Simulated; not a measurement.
# Re2Cu2O8, PBE: a self-consistent calculation at fixed positions

Program: an electronic-structure code (development build), plane waves with its own PAW datasets. The cell is a known structure type with other elements put in, then strained and with its atoms displaced. It was generated, and needn't be a real material.

## Input

Lengths are in Å, energies in eV and positions fractional. Keys for the starting density, mixing and convergence are left out.

```yaml
crystal:
  lattice:
    - [4.777203, -0.00925, -0.011077]
    - [-0.010847, 5.713981, -0.016354]
    - [-0.25524, -0.014264, 5.210615]
  atoms:
    - { symbol: Re, position: [0.986164, 0.156909, 0.308487] }
    - { symbol: Re, position: [0.02333, 0.8314, 0.751834] }
    - { symbol: Cu, position: [0.474416, 0.707606, 0.262153] }
    - { symbol: Cu, position: [0.480092, 0.299245, 0.746364] }
    - { symbol: O, position: [0.217029, 0.137003, 0.940684] }
    - { symbol: O, position: [0.736178, 0.092352, 0.540283] }
    - { symbol: O, position: [0.792179, 0.912693, 0.095427] }
    - { symbol: O, position: [0.222113, 0.88708, 0.451291] }
    - { symbol: O, position: [0.256036, 0.371881, 0.394298] }
    - { symbol: O, position: [0.760676, 0.391627, 0.095379] }
    - { symbol: O, position: [0.70089, 0.651868, 0.631203] }
    - { symbol: O, position: [0.239322, 0.630827, 0.897306] }
kpoints:
  mp_grid: { grid: [4, 3, 4], shift: [0.5, 0.5, 0.0] }
magnetization:
  spin_polarized: false
scf:
  occupations: { method: fermi_dirac }
  lower_state_search: "off"
hamiltonian:
  pseudopotentials: { kind: paw }
  xc: pbe
basis:
  ecutwfc: 420
```

## Result

- Free energy: -39518.2987 eV per cell, -3293.1916 eV per atom (its zero depends on the PAW datasets)
- Energy extrapolated to zero smearing: -39518.2453 eV per cell
- Valence electrons: 116
- k-points at the start of the run: 24
- Spin: not polarised

Electrons near each atom are the smooth valence density's integral over a sphere (radii in Å: Re 1.40, Cu 1.40, O 0.95). The spheres may overlap, only waves up to 11 Å⁻¹ are summed, and the values aren't ionic charges.

| Atom | Electrons |
|---|---|
| Re 1 | 14.49 |
| Re 2 | 14.41 |
| Cu 3 | 18.45 |
| Cu 4 | 18.55 |
| O 5 | 5.60 |
| O 6 | 5.78 |
| O 7 | 5.65 |
| O 8 | 5.78 |
| O 9 | 5.68 |
| O 10 | 5.50 |
| O 11 | 5.57 |
| O 12 | 5.75 |

Long-wave Fourier components of the smooth valence density, as its integral over the cell times exp(-iG·r), in electrons:

| h k l | d, Å | Re | Im |
|---|---|---|---|
| 0 1 0 | 5.714 | 4.82 | 0.95 |
| 0 0 1 | 5.210 | -5.65 | 0.25 |
| 1 0 0 | 4.771 | -9.03 | -5.58 |
| 0 1 -1 | 3.861 | -13.1 | 2.74 |
| 0 1 1 | 3.839 | 5.69 | -1.35 |
| 1 -1 0 | 3.670 | 19.7 | 2.67 |
| 1 1 0 | 3.655 | 22.4 | 2.35 |
| 1 0 -1 | 3.612 | -1.10 | 1.32 |
| 1 0 1 | 3.432 | 4.12 | -1.11 |
| 1 1 -1 | 3.054 | 35.0 | 5.23 |
| 1 -1 -1 | 3.052 | -43.0 | -8.76 |
| 1 -1 1 | 2.951 | 39.6 | -0.30 |
| 1 1 1 | 2.933 | -38.7 | -2.01 |
| 0 2 0 | 2.857 | -28.1 | 0.60 |

This state isn't known to be the ground state.
